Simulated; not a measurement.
# Pr2Ge4Na2Li, PBE +U: a self-consistent calculation at fixed positions

Program: an electronic-structure code (development build), plane waves with its own PAW datasets. The cell is a known structure type with other elements put in, at an estimated volume. It was generated, and needn't be a real material.

## Input

Lengths are in Å, energies in eV and positions fractional. Keys for the starting density, mixing and convergence are left out.

```yaml
crystal:
  lattice:
    - [4.22796415, 0.0, 0.0]
    - [2.11398208, -10.74142822, 0.0]
    - [0.0, 0.0, -4.45658611]
  atoms:
    - { symbol: Pr, position: [0.16537, 0.66926, 0.0] }
    - { symbol: Pr, position: [0.83463, 0.33074, 0.0] }
    - { symbol: Ge, position: [0.05651, 0.88698, 0.5] }
    - { symbol: Ge, position: [0.94349, 0.11302, 0.5] }
    - { symbol: Ge, position: [0.4433, 0.1134, 0.0] }
    - { symbol: Ge, position: [0.5567, 0.8866, 0.0] }
    - { symbol: Na, position: [0.28647, 0.42706, 0.5] }
    - { symbol: Na, position: [0.71353, 0.57294, 0.5] }
    - { symbol: Li, position: [0.0, 0.0, 0.0] }
kpoints:
  mp_grid: { grid: [4, 2, 4], shift: [0.5, 0.0, 0.5] }
magnetization:
  spin_polarized: true
scf:
  occupations: { method: fermi_dirac }
hamiltonian:
  pseudopotentials: { kind: paw }
  xc: pbe
  hubbard:
    projectors: all-electron-ortho-atomic
    sites: [{ species: Pr, l: f, u_eff: 3.89 }]
basis:
  ecutwfc: 420
```

## Result

- Free energy: -34224.6503 eV per cell, -3802.7389 eV per atom (its zero depends on the PAW datasets)
- Energy extrapolated to zero smearing: -34224.5783 eV per cell
- Valence electrons: 103
- k-points at the start of the run: 8
- Spin: collinear
- Total spin moment of the cell: about 4.7 μB

Electrons near each atom are the smooth valence density's integral over a sphere (radii in Å: Pr 1.40, Ge 1.40, Na 1.40, Li 1.40). The spheres may overlap, only waves up to 11 Å⁻¹ are summed, and the values aren't ionic charges. The spin moments are the program's own, from other spheres that don't overlap.

| Atom | Electrons | Spin moment, μB |
|---|---|---|
| Pr 1 | 10.41 | 2.11 |
| Pr 2 | 10.41 | 2.11 |
| Ge 3 | 12.86 | -0.01 |
| Ge 4 | 12.86 | -0.01 |
| Ge 5 | 12.91 | -0.01 |
| Ge 6 | 12.91 | -0.01 |
| Na 7 | 8.50 | 0.01 |
| Na 8 | 8.50 | 0.01 |
| Li 9 | 3.54 | -0.01 |

Long-wave Fourier components of the smooth valence density, as its integral over the cell times exp(-iG·r), in electrons:

| h k l | d, Å | Re | Im |
|---|---|---|---|
| 0 1 0 | 10.741 | 16.5 | 0.00 |
| 0 2 0 | 5.371 | 9.20 | 0.00 |
| 0 0 1 | 4.457 | 4.24 | 0.00 |
| 1 1 0 | 4.148 | 7.01 | 0.00 |
| 1 0 0 | 4.148 | 7.02 | 0.00 |
| 0 1 1 | 4.116 | 7.82 | 0.00 |
| 0 1 -1 | 4.116 | 7.82 | 0.00 |
| 1 2 0 | 3.641 | -2.78 | 0.00 |
| 1 -1 0 | 3.641 | -2.79 | 0.00 |
| 0 3 0 | 3.580 | -9.76 | 0.00 |
| 0 2 1 | 3.430 | -13.5 | 0.00 |
| 0 2 -1 | 3.430 | -13.5 | 0.00 |
| 1 0 1 | 3.037 | -25.8 | 0.00 |
| 1 0 -1 | 3.037 | -25.8 | 0.00 |

This state isn't known to be the ground state. An open f shell has many self-consistent states, and a run often ends in a higher one.
